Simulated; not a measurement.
# Cr6N3F, a composed functional: a self-consistent calculation at fixed positions

Program: an electronic-structure code (development build), plane waves with its own PAW datasets. The cell is a crystal's, with a point defect. It was generated, and needn't be a real material.

## Input

Lengths are in Å, energies in eV and positions fractional. Keys for the starting density, mixing and convergence are left out.

```yaml
crystal:
  lattice:
    - [2.432734, 4.322672, 0.005797]
    - [-2.518263, 4.372058, -0.0744]
    - [0.074635, -0.036861, 4.617828]
  atoms:
    - { symbol: Cr, position: [0.327591, 0.696418, 0.258617] }
    - { symbol: Cr, position: [0.997552, 0.320093, 0.215571] }
    - { symbol: Cr, position: [0.689379, 0.004809, 0.268953] }
    - { symbol: Cr, position: [0.951377, 0.719891, 0.749689] }
    - { symbol: Cr, position: [0.685446, 0.353588, 0.752401] }
    - { symbol: Cr, position: [0.359207, 0.972078, 0.742337] }
    - { symbol: "N", position: [0.413545, 0.261284, 0.516541] }
    - { symbol: "N", position: [0.69314, 0.700778, 0.50068] }
    - { symbol: "N", position: [0.973793, 0.024323, 0.038582] }
    - { symbol: F, position: [0.364987, 0.327937, 0.971629] }
kpoints:
  mp_grid: { grid: [4, 4, 4], shift: [0.5, 0.5, 0.0] }
magnetization:
  spin_polarized: false
scf:
  occupations: { method: fermi_dirac, width: 0.0373 }
  lower_state_search: "off"
hamiltonian:
  pseudopotentials: { kind: paw }
  xc: { exchange: { slater: 0.66, b88: 0.34 }, correlation: lyp }
basis:
  ecutwfc: 420
```

## Result

- Free energy: -21880.2195 eV per cell, -2188.0220 eV per atom (its zero depends on the PAW datasets)
- Energy extrapolated to zero smearing: -21880.1869 eV per cell
- Valence electrons: 106
- k-points at the start of the run: 32
- Spin: not polarised

Electrons near each atom are the smooth valence density's integral over a sphere (radii in Å: Cr 1.40, N 1.02, F 0.96). The spheres may overlap, only waves up to 11 Å⁻¹ are summed, and the values aren't ionic charges.

| Atom | Electrons |
|---|---|
| Cr 1 | 13.64 |
| Cr 2 | 14.12 |
| Cr 3 | 14.99 |
| Cr 4 | 14.13 |
| Cr 5 | 14.04 |
| Cr 6 | 14.19 |
| N 7 | 5.10 |
| N 8 | 5.22 |
| N 9 | 5.27 |
| F 10 | 6.82 |

Long-wave Fourier components of the smooth valence density, as its integral over the cell times exp(-iG·r), in electrons:

| h k l | d, Å | Re | Im |
|---|---|---|---|
| 0 0 1 | 4.616 | 1.77 | 0.91 |
| 1 1 0 | 4.346 | -0.37 | 2.71 |
| 0 1 0 | 4.337 | 4.68 | -1.89 |
| 1 0 0 | 4.265 | -3.90 | 3.67 |
| 0 1 -1 | 3.219 | 1.78 | -5.71 |
| 1 1 -1 | 3.189 | 5.12 | 5.14 |
| 1 0 1 | 3.164 | 4.09 | -8.77 |
| 1 1 1 | 3.140 | 5.08 | -2.25 |
| 0 1 1 | 3.106 | -2.62 | -9.40 |
| 1 0 -1 | 3.101 | 9.52 | -0.98 |
| 1 2 0 | 2.522 | -12.4 | 2.56 |
| 2 1 0 | 2.479 | -12.2 | -2.38 |
| 1 -1 0 | 2.474 | -9.80 | -2.10 |
| 0 0 2 | 2.308 | -33.1 | -1.36 |

This state isn't known to be the ground state.
